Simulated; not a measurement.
# TbS2Rb, PBE: a self-consistent calculation at fixed positions

Program: an electronic-structure code (development build), plane waves with its own PAW datasets. The cell matches entry 4030797 of the Crystallography Open Database, at 1.021 times its volume per atom.

## Input

Lengths are in Å, energies in eV and positions fractional. Keys for the starting density, mixing and convergence are left out.

```yaml
crystal:
  lattice:
    - [2.054379, 3.558285, 0.0]
    - [-2.054379, 3.558285, 0.0]
    - [-2.054379, 1.186092, 7.678412]
  atoms:
    - { symbol: Tb, position: [0.5, 0.0, 0.5] }
    - { symbol: S, position: [0.2315, 0.537, 0.6945] }
    - { symbol: S, position: [0.7685, 0.463, 0.3055] }
    - { symbol: Rb, position: [0.0, 0.0, 0.0] }
kpoints:
  mp_grid: { grid: [5, 5, 3], shift: [0.0, 0.5, 0.5] }
magnetization:
  spin_polarized: false
scf:
  occupations: { method: fermi_dirac }
  lower_state_search: "off"
hamiltonian:
  pseudopotentials: { kind: paw }
  xc: pbe
basis:
  ecutwfc: 420
```

## Result

- Free energy: -15017.0697 eV per cell, -3754.2674 eV per atom (its zero depends on the PAW datasets)
- Energy extrapolated to zero smearing: -15016.6628 eV per cell
- Valence electrons: 40
- k-points at the start of the run: 24
- Spin: not polarised

Electrons near each atom are the smooth valence density's integral over a sphere (radii in Å: Tb 1.40, S 1.32, Rb 1.40). The spheres may overlap, only waves up to 11 Å⁻¹ are summed, and the values aren't ionic charges.

| Atom | Electrons |
|---|---|
| Tb 1 | 16.78 |
| S 2 | 5.33 |
| S 3 | 5.33 |
| Rb 4 | 7.48 |

Long-wave Fourier components of the smooth valence density, as its integral over the cell times exp(-iG·r), in electrons:

| h k l | d, Å | Re | Im |
|---|---|---|---|
| 0 0 1 | 7.678 | -13.2 | 0.00 |
| 0 0 2 | 3.839 | 13.2 | 0.00 |
| 1 1 0 | 3.517 | -7.08 | 0.00 |
| 0 1 1 | 3.517 | -7.08 | 0.00 |
| 1 0 0 | 3.517 | -7.08 | 0.00 |
| 1 1 1 | 3.400 | 11.1 | 0.00 |
| 0 1 0 | 3.400 | 11.1 | 0.00 |
| 1 0 -1 | 3.400 | 11.1 | 0.00 |
| 0 1 2 | 3.027 | 20.8 | 0.00 |
| 1 0 1 | 3.027 | 20.8 | 0.00 |
| 1 1 -1 | 3.027 | 20.8 | 0.00 |
| 0 1 -1 | 2.816 | -4.62 | 0.00 |
| 1 1 2 | 2.816 | -4.63 | 0.00 |
| 1 0 -2 | 2.816 | -4.63 | 0.00 |

This state isn't known to be the ground state.
